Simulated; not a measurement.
# O7Zn2V2, r2SCAN: a self-consistent calculation at fixed positions

Program: an electronic-structure code (development build), plane waves with its own PAW datasets. The cell is strained, with displaced atoms. It was generated, and needn't be a real material.

## Input

Lengths are in Å, energies in eV and positions fractional. Keys for the starting density, mixing and convergence are left out.

```yaml
crystal:
  lattice:
    - [3.51280996, 4.2808915, -0.00589398]
    - [3.51141488, -4.27974553, 0.00745348]
    - [1.5976849, 0.00781889, -4.84724764]
  atoms:
    - { symbol: O, position: [0.43747128, 0.41119284, 0.77966354] }
    - { symbol: O, position: [0.61799233, 0.58455809, 0.19359331] }
    - { symbol: O, position: [0.37244125, 0.07134186, 0.28815244] }
    - { symbol: O, position: [0.93427346, 0.63513907, 0.71690253] }
    - { symbol: O, position: [0.63918436, 0.94968106, 0.72309987] }
    - { symbol: O, position: [0.04777447, 0.37660609, 0.28460625] }
    - { symbol: Zn, position: [0.29385296, 0.67990333, 0.52043131] }
    - { symbol: Zn, position: [0.66934945, 0.30465298, 0.52903801] }
    - { symbol: V, position: [0.22975801, 0.22129555, 0.09334522], spin: 2.0 }
    - { symbol: V, position: [0.79038175, 0.78242934, 0.88731741], spin: 2.0 }
    - { symbol: O, position: [0.00409454, 0.00648122, 0.0126262] }
kpoints:
  mp_grid: { grid: [4, 4, 4], shift: [0.5, 0.5, 0.0] }
magnetization:
  spin_polarized: true
scf:
  occupations: { method: fermi_dirac, width: 0.0108 }
hamiltonian:
  pseudopotentials: { kind: paw }
  xc: r2scan
basis:
  ecutwfc: 500
```

## Result

- Free energy: -16469.7813 eV per cell, -1497.2528 eV per atom (its zero depends on the PAW datasets)
- Energy extrapolated to zero smearing: -16469.7813 eV per cell
- Valence electrons: 92
- k-points at the start of the run: 32
- Spin: collinear, with every site's spin moment under 0.01 μB

Electrons near each atom are the smooth valence density's integral over a sphere (radii in Å: O 0.95, Zn 1.40, V 1.40). The spheres may overlap, only waves up to 11 Å⁻¹ are summed, and the values aren't ionic charges.

| Atom | Electrons |
|---|---|
| O 1 | 5.78 |
| O 2 | 5.73 |
| O 3 | 5.81 |
| O 4 | 5.98 |
| O 5 | 5.87 |
| O 6 | 5.69 |
| Zn 7 | 10.98 |
| Zn 8 | 11.45 |
| V 9 | 14.92 |
| V 10 | 15.78 |
| O 11 | 5.79 |

Long-wave Fourier components of the smooth valence density, as the integral over the cell of the density times exp(-iG·r), in electrons:

| h k l | d, Å | Re | Im |
|---|---|---|---|
| 0 1 0 | 5.264 | -5.08 | -1.23 |
| 1 0 0 | 5.261 | -4.44 | 1.25 |
| 0 0 1 | 4.848 | 0.60 | 3.93 |
| 1 -1 0 | 4.280 | 14.1 | -4.28 |
| 1 0 1 | 4.110 | -5.31 | -0.98 |
| 0 1 1 | 4.101 | -4.41 | -0.67 |
| 1 1 0 | 3.336 | -7.03 | 3.79 |
| 1 1 1 | 3.266 | -41.0 | 0.17 |
| 1 -1 1 | 3.213 | 34.1 | -0.66 |
| 1 -1 -1 | 3.204 | 33.9 | 0.64 |
| 0 1 -1 | 3.197 | 26.1 | 0.70 |
| 1 0 -1 | 3.191 | 26.5 | 2.50 |
| 0 2 0 | 2.632 | -11.5 | -1.73 |
| 2 0 0 | 2.630 | -11.8 | -1.46 |

This state isn't known to be the ground state.
